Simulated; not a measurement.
# P2K4Be, PBE: a self-consistent calculation at fixed positions

Program: an electronic-structure code (development build), plane waves with its own PAW datasets. The cell is strained, with displaced atoms. It was generated, and needn't be a real material.

## Input

Lengths are in Å, energies in eV and positions fractional. Keys for the starting density, mixing and convergence are left out.

```yaml
crystal:
  lattice:
    - [5.554055, 0.08336, -0.022767]
    - [-2.704836, 4.654666, 0.007869]
    - [-0.08226, -3.136979, 8.438026]
  atoms:
    - { symbol: P, position: [0.082873, 0.166373, 0.241278] }
    - { symbol: P, position: [0.928765, 0.849493, 0.769622] }
    - { symbol: K, position: [0.36352, 0.750628, 0.123261] }
    - { symbol: K, position: [0.626273, 0.251509, 0.870776] }
    - { symbol: K, position: [0.207659, 0.426553, 0.627436] }
    - { symbol: K, position: [0.793982, 0.574397, 0.379043] }
    - { symbol: Be, position: [0.001055, 0.997331, 0.999932] }
kpoints:
  mp_grid: { grid: [4, 4, 2], shift: [0.0, 0.0, 0.5] }
magnetization:
  spin_polarized: false
scf:
  occupations: { method: fermi_dirac }
  lower_state_search: "off"
hamiltonian:
  pseudopotentials: { kind: paw }
  xc: pbe
basis:
  ecutwfc: 420
```

## Result

- Free energy: -7757.9505 eV per cell, -1108.2786 eV per atom (its zero depends on the PAW datasets)
- Energy extrapolated to zero smearing: -7757.9504 eV per cell
- Valence electrons: 48
- k-points at the start of the run: 16
- Spin: not polarised

Electrons near each atom are the smooth valence density's integral over a sphere (radii in Å: P 1.39, K 1.40, Be 1.31). The spheres may overlap, only waves up to 11 Å⁻¹ are summed, and the values aren't ionic charges.

| Atom | Electrons |
|---|---|
| P 1 | 4.44 |
| P 2 | 4.50 |
| K 3 | 7.85 |
| K 4 | 7.86 |
| K 5 | 7.84 |
| K 6 | 7.84 |
| Be 7 | 2.19 |

Long-wave Fourier components of the smooth valence density, as its integral over the cell times exp(-iG·r), in electrons:

| h k l | d, Å | Re | Im |
|---|---|---|---|
| 0 0 1 | 8.435 | 2.43 | 0.39 |
| 1 0 0 | 4.751 | 2.14 | -0.56 |
| 1 -1 0 | 4.642 | 0.20 | -0.34 |
| 0 1 -1 | 4.617 | 2.21 | 0.24 |
| 1 0 -1 | 4.535 | -5.99 | -0.20 |
| 1 -1 1 | 4.411 | -6.31 | 0.13 |
| 0 1 0 | 4.400 | -6.99 | -0.12 |
| 0 0 2 | 4.218 | -5.60 | 0.45 |
| 1 0 1 | 3.832 | -7.53 | -0.60 |
| 1 -1 -1 | 3.793 | -6.84 | -0.26 |
| 0 1 -2 | 3.772 | -8.05 | 0.68 |
| 1 0 -2 | 3.513 | 16.5 | 0.20 |
| 1 -1 2 | 3.440 | 16.0 | 0.32 |
| 0 1 1 | 3.440 | 15.8 | 0.18 |

This state isn't known to be the ground state.
